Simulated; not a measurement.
# Ni2Pt2, PBE: a self-consistent calculation at fixed positions

Program: an electronic-structure code (development build), plane waves with its own PAW datasets. The cell is a known structure type with other elements put in, then strained and with its atoms displaced. It was generated, and needn't be a real material.

## Input

Lengths are in Å, energies in eV and positions fractional. Keys for the starting density, mixing and convergence are left out.

```yaml
crystal:
  lattice:
    - [1.780074, 3.004985, 0.025146]
    - [-1.737232, 2.98025, 0.04656]
    - [-0.029825, 0.057661, 4.800622]
  atoms:
    - { symbol: Ni, position: [0.987178, 0.990456, 0.000526] }
    - { symbol: Ni, position: [0.979183, 0.985276, 0.527873] }
    - { symbol: Pt, position: [0.358816, 0.286803, 0.262847] }
    - { symbol: Pt, position: [0.658005, 0.70886, 0.755724] }
kpoints:
  mp_grid: { grid: [6, 6, 4], shift: [0.5, 0.5, 0.0] }
magnetization:
  spin_polarized: false
scf:
  occupations: { method: fermi_dirac }
  lower_state_search: "off"
hamiltonian:
  pseudopotentials: { kind: paw }
  xc: pbe
basis:
  ecutwfc: 420
```

## Result

- Free energy: -36721.9572 eV per cell, -9180.4893 eV per atom (its zero depends on the PAW datasets)
- Energy extrapolated to zero smearing: -36721.8583 eV per cell
- Valence electrons: 72
- k-points at the start of the run: 72
- Spin: not polarised

Electrons near each atom are the smooth valence density's integral over a sphere (radii in Å: Ni 1.38, Pt 1.40). The spheres may overlap, only waves up to 11 Å⁻¹ are summed, and the values aren't ionic charges.

| Atom | Electrons |
|---|---|
| Ni 1 | 18.78 |
| Ni 2 | 19.03 |
| Pt 3 | 17.30 |
| Pt 4 | 17.59 |

Long-wave Fourier components of the smooth valence density, as its integral over the cell times exp(-iG·r), in electrons:

| h k l | d, Å | Re | Im |
|---|---|---|---|
| 0 0 1 | 4.799 | -0.40 | 2.75 |
| 1 0 0 | 3.051 | 14.3 | 3.58 |
| 0 1 0 | 3.013 | 21.9 | 2.00 |
| 1 1 0 | 2.992 | 12.8 | 5.46 |
| 0 1 1 | 2.579 | -17.7 | 2.56 |
| 1 0 1 | 2.576 | -14.6 | 3.18 |
| 1 0 -1 | 2.573 | 15.6 | -2.67 |
| 1 1 1 | 2.567 | 14.2 | -0.30 |
| 0 1 -1 | 2.526 | 17.9 | -1.25 |
| 1 1 -1 | 2.512 | -12.6 | -3.27 |
| 0 0 2 | 2.400 | 6.46 | -2.23 |
| 0 1 2 | 1.898 | 22.9 | -2.34 |
| 1 1 2 | 1.894 | 26.6 | -0.99 |
| 1 0 2 | 1.887 | 26.6 | -2.62 |

This state isn't known to be the ground state.
